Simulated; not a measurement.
# Rb2Nd2S4, r2SCAN: a self-consistent calculation at fixed positions

Program: an electronic-structure code (development build), plane waves with its own PAW datasets. The cell is a known structure type with other elements put in, at an estimated volume. It was generated, and needn't be a real material.

## Input

Lengths are in Å, energies in eV and positions fractional. Keys for the starting density, mixing and convergence are left out.

```yaml
crystal:
  lattice:
    - [2.097548, 1.211021, 7.356858]
    - [6.292644, -1.211021, -7.356858]
    - [2.097548, -3.633063, 0.0]
  atoms:
    - { symbol: Rb, position: [0.0, 0.0, 0.0] }
    - { symbol: Rb, position: [0.5, 0.5, 0.0] }
    - { symbol: Nd, position: [0.0, 0.5, 0.5], spin: 3.0 }
    - { symbol: Nd, position: [0.5, 0.0, 0.5], spin: 3.0 }
    - { symbol: S, position: [0.4719, 0.76405, 0.23595] }
    - { symbol: S, position: [0.9719, 0.26405, 0.23595] }
    - { symbol: S, position: [0.0281, 0.73595, 0.76405] }
    - { symbol: S, position: [0.5281, 0.23595, 0.76405] }
kpoints:
  mp_grid: { grid: [3, 3, 5], shift: [0.0, 0.0, 0.5] }
magnetization:
  spin_polarized: true
scf:
  occupations: { method: fermi_dirac }
hamiltonian:
  pseudopotentials: { kind: paw }
  xc: r2scan
basis:
  ecutwfc: 500
```

## Result

- Free energy: -24886.8084 eV per cell, -3110.8511 eV per atom (its zero depends on the PAW datasets)
- Energy extrapolated to zero smearing: -24886.8083 eV per cell
- Valence electrons: 70
- k-points at the start of the run: 23
- Spin: collinear
- Total spin moment of the cell: about 6.0 μB

Electrons near each atom are the smooth valence density's integral over a sphere (radii in Å: Rb 1.40, Nd 1.40, S 1.32). The spheres may overlap, only waves up to 11 Å⁻¹ are summed, and the values aren't ionic charges. The spin moments are the program's own, from other spheres that don't overlap.

| Atom | Electrons | Spin moment, μB |
|---|---|---|
| Rb 1 | 7.50 | 0.00 |
| Rb 2 | 7.50 | 0.00 |
| Nd 3 | 11.41 | 3.04 |
| Nd 4 | 11.41 | 3.04 |
| S 5 | 5.39 | -0.05 |
| S 6 | 5.39 | -0.05 |
| S 7 | 5.39 | -0.05 |
| S 8 | 5.39 | -0.05 |

Long-wave Fourier components of the smooth valence density, as its integral over the cell times exp(-iG·r), in electrons:

| h k l | d, Å | Re | Im |
|---|---|---|---|
| 1 -1 0 | 7.357 | -14.2 | 0.00 |
| 2 -2 0 | 3.678 | 14.1 | 0.00 |
| 0 2 1 | 3.585 | -4.26 | 0.00 |
| 0 0 1 | 3.585 | -4.26 | 0.00 |
| 1 1 0 | 3.585 | -4.26 | 0.00 |
| 1 -1 -1 | 3.451 | 11.8 | 0.00 |
| 1 1 1 | 3.451 | 11.8 | 0.00 |
| 0 2 0 | 3.451 | 11.8 | 0.00 |
| 1 -3 -1 | 3.034 | 32.2 | 0.00 |
| 1 -1 1 | 3.034 | 32.2 | 0.00 |
| 2 0 0 | 3.034 | 32.2 | 0.00 |
| 2 0 1 | 2.805 | -0.28 | 0.00 |
| 2 -2 -1 | 2.805 | -0.28 | 0.00 |
| 1 -3 0 | 2.805 | -0.28 | 0.00 |

This state isn't known to be the ground state. An open f shell has many self-consistent states, and a run often ends in a higher one.
